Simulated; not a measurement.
# Hg6Tl2, a composed functional: a self-consistent calculation at fixed positions

Program: an electronic-structure code (development build), plane waves with its own PAW datasets. The cell is strained, with displaced atoms. It was generated, and needn't be a real material.

## Input

Lengths are in Å, energies in eV and positions fractional. Keys for the starting density, mixing and convergence are left out.

```yaml
crystal:
  lattice:
    - [9.485111, 0.042908, 0.135062]
    - [0.021454, 4.697147, 0.034237]
    - [0.067531, 0.034237, 4.708556]
  atoms:
    - { symbol: Hg, position: [0.002108, 0.484543, 0.513003] }
    - { symbol: Hg, position: [0.515442, 0.449516, 0.495829] }
    - { symbol: Hg, position: [0.262562, 0.9779, 0.514085] }
    - { symbol: Hg, position: [0.775988, 0.006827, 0.473213] }
    - { symbol: Hg, position: [0.2575, 0.470166, 0.994327] }
    - { symbol: Hg, position: [0.747633, 0.461153, 0.99935] }
    - { symbol: Tl, position: [0.009102, 0.979142, 0.002554] }
    - { symbol: Tl, position: [0.501328, 0.998222, 0.968383] }
kpoints:
  mp_grid: { grid: [2, 4, 4], shift: [0.0, 0.5, 0.5] }
magnetization:
  spin_polarized: false
scf:
  occupations: { method: fermi_dirac, width: 0.0238 }
  lower_state_search: "off"
hamiltonian:
  pseudopotentials: { kind: paw }
  xc: { exchange: b88, correlation: lda }
basis:
  ecutwfc: 420
```

## Result

- Free energy: -106865.9326 eV per cell, -13358.2416 eV per atom (its zero depends on the PAW datasets)
- Energy extrapolated to zero smearing: -106865.9255 eV per cell
- Valence electrons: 146
- k-points at the start of the run: 16
- Spin: not polarised

Electrons near each atom are the smooth valence density's integral over a sphere (radii in Å: Hg 1.40, Tl 1.40). The spheres may overlap, only waves up to 11 Å⁻¹ are summed, and the values aren't ionic charges.

| Atom | Electrons |
|---|---|
| Hg 1 | 18.58 |
| Hg 2 | 18.59 |
| Hg 3 | 18.58 |
| Hg 4 | 18.59 |
| Hg 5 | 18.57 |
| Hg 6 | 18.58 |
| Tl 7 | 11.27 |
| Tl 8 | 11.27 |

Long-wave Fourier components of the smooth valence density, as its integral over the cell times exp(-iG·r), in electrons:

| h k l | d, Å | Re | Im |
|---|---|---|---|
| 1 0 0 | 9.482 | 0.48 | 0.82 |
| 2 0 0 | 4.741 | -12.3 | 4.00 |
| 0 0 1 | 4.707 | -13.0 | 2.02 |
| 0 1 0 | 4.697 | -11.7 | -10.7 |
| 1 0 1 | 4.265 | 2.38 | -2.26 |
| 1 1 0 | 4.223 | 5.57 | 2.81 |
| 1 -1 0 | 4.194 | -2.78 | -5.82 |
| 1 0 -1 | 4.169 | -6.52 | -0.57 |
| 2 0 1 | 3.389 | -12.4 | -1.01 |
| 2 1 0 | 3.351 | -11.4 | 7.59 |
| 0 1 1 | 3.349 | -12.0 | -1.47 |
| 2 -1 0 | 3.322 | -9.94 | 7.34 |
| 0 1 -1 | 3.301 | -11.6 | 0.51 |
| 2 0 -1 | 3.294 | -13.2 | -6.11 |

This state isn't known to be the ground state.
